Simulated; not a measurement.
# O12Ge4Cu4, PBE +U: a self-consistent calculation at fixed positions

Program: an electronic-structure code (development build), plane waves with its own PAW datasets. The cell matches entry 1539510 of the Crystallography Open Database, at 1.025 times its volume per atom.

## Input

Lengths are in Å, energies in eV and positions fractional. Keys for the starting density, mixing and convergence are left out.

```yaml
crystal:
  lattice:
    - [4.84936953, 8.53932639, 0.0]
    - [0.0, 8.53932639, 2.96507189]
    - [4.84936953, 0.0, 2.96507189]
  atoms:
    - { symbol: O, position: [0.06, 0.19, 0.81], spin: 0.0 }
    - { symbol: O, position: [0.56, 0.69, 0.31], spin: 0.0 }
    - { symbol: O, position: [0.44, 0.31, 0.69], spin: 0.0 }
    - { symbol: O, position: [0.94, 0.81, 0.19], spin: 0.0 }
    - { symbol: O, position: [0.43255, 0.65125, 0.84875], spin: 0.0 }
    - { symbol: O, position: [0.93255, 0.15125, 0.34875], spin: 0.0 }
    - { symbol: O, position: [0.06745, 0.84875, 0.65125], spin: 0.0 }
    - { symbol: O, position: [0.56745, 0.34875, 0.15125], spin: 0.0 }
    - { symbol: O, position: [0.09875, 0.31745, 0.18255], spin: 0.0 }
    - { symbol: O, position: [0.59875, 0.81745, 0.68255], spin: 0.0 }
    - { symbol: O, position: [0.40125, 0.18255, 0.31745], spin: 0.0 }
    - { symbol: O, position: [0.90125, 0.68255, 0.81745], spin: 0.0 }
    - { symbol: Ge, position: [0.41215, 0.83785, 0.66215], spin: 0.0 }
    - { symbol: Ge, position: [0.91215, 0.33785, 0.16215], spin: 0.0 }
    - { symbol: Ge, position: [0.08785, 0.66215, 0.83785], spin: 0.0 }
    - { symbol: Ge, position: [0.58785, 0.16215, 0.33785], spin: 0.0 }
    - { symbol: Cu, position: [0.25, 0.75, 0.25], spin: 1.0 }
    - { symbol: Cu, position: [0.75, 0.25, 0.75], spin: 1.0 }
    - { symbol: Cu, position: [0.0, 0.5, 0.5], spin: 1.0 }
    - { symbol: Cu, position: [0.5, 0.0, 0.0], spin: 1.0 }
kpoints:
  mp_grid: { grid: [4, 4, 4], shift: [0.5, 0.0, 0.5] }
magnetization:
  spin_polarized: true
scf:
  occupations: { method: fermi_dirac, width: 0.1016 }
hamiltonian:
  pseudopotentials: { kind: paw }
  xc: pbe
  hubbard:
    projectors: all-electron-ortho-atomic
    sites: [{ species: Cu, l: d, u_eff: 4.33 }]
basis:
  ecutwfc: 420
```

## Result

- Free energy: -50480.4289 eV per cell, -2524.0214 eV per atom (its zero depends on the PAW datasets)
- Energy extrapolated to zero smearing: -50480.4287 eV per cell
- Valence electrons: 204
- k-points at the start of the run: 32 (the crystal's symmetry wasn't imposed)
- Spin: collinear

Electrons near each atom are the smooth valence density's integral over a sphere (radii in Å: O 0.95, Ge 1.40, Cu 1.40). The spheres may overlap, only waves up to 11 Å⁻¹ are summed, and the values aren't ionic charges. The spin moments are the program's own, from other spheres that don't overlap.

| Atom | Electrons | Spin moment, μB |
|---|---|---|
| O 1 | 5.77 | -0.02 |
| O 2 | 5.77 | 0.02 |
| O 3 | 5.77 | 0.00 |
| O 4 | 5.77 | 0.00 |
| O 5 | 5.77 | 0.00 |
| O 6 | 5.77 | 0.00 |
| O 7 | 5.77 | 0.00 |
| O 8 | 5.77 | 0.00 |
| O 9 | 5.77 | 0.00 |
| O 10 | 5.77 | 0.00 |
| O 11 | 5.77 | 0.00 |
| O 12 | 5.77 | 0.00 |
| Ge 13 | 14.91 | 0.00 |
| Ge 14 | 14.91 | 0.00 |
| Ge 15 | 14.91 | 0.00 |
| Ge 16 | 14.91 | 0.00 |
| Cu 17 | 18.86 | 0.67 |
| Cu 18 | 18.86 | -0.67 |
| Cu 19 | 18.86 | -0.67 |
| Cu 20 | 18.86 | 0.67 |

Long-wave Fourier components of the smooth valence density, as its integral over the cell times exp(-iG·r), in electrons:

| h k l | d, Å | Re | Im |
|---|---|---|---|
| 1 0 1 | 4.849 | -19.4 | 0.00 |
| 2 2 0 | 4.270 | 20.8 | 0.00 |
| 0 1 -1 | 4.217 | 25.3 | 0.00 |
| 2 1 1 | 4.217 | -25.3 | 0.00 |
| 1 2 -1 | 3.205 | -110 | 0.00 |
| 3 2 1 | 3.205 | -110 | 0.00 |
| 0 1 1 | 2.965 | 1.99 | 0.00 |
| 1 1 2 | 2.530 | -66.8 | 0.00 |
| 1 -1 0 | 2.530 | -66.8 | 0.00 |
| 2 3 -1 | 2.455 | 25.9 | 0.00 |
| 4 3 1 | 2.455 | -25.9 | 0.00 |
| 2 1 -1 | 2.435 | 55.4 | 0.00 |
| 2 3 1 | 2.435 | 55.4 | 0.00 |
| 0 0 2 | 2.425 | -41.6 | 0.00 |

This state isn't known to be the ground state.
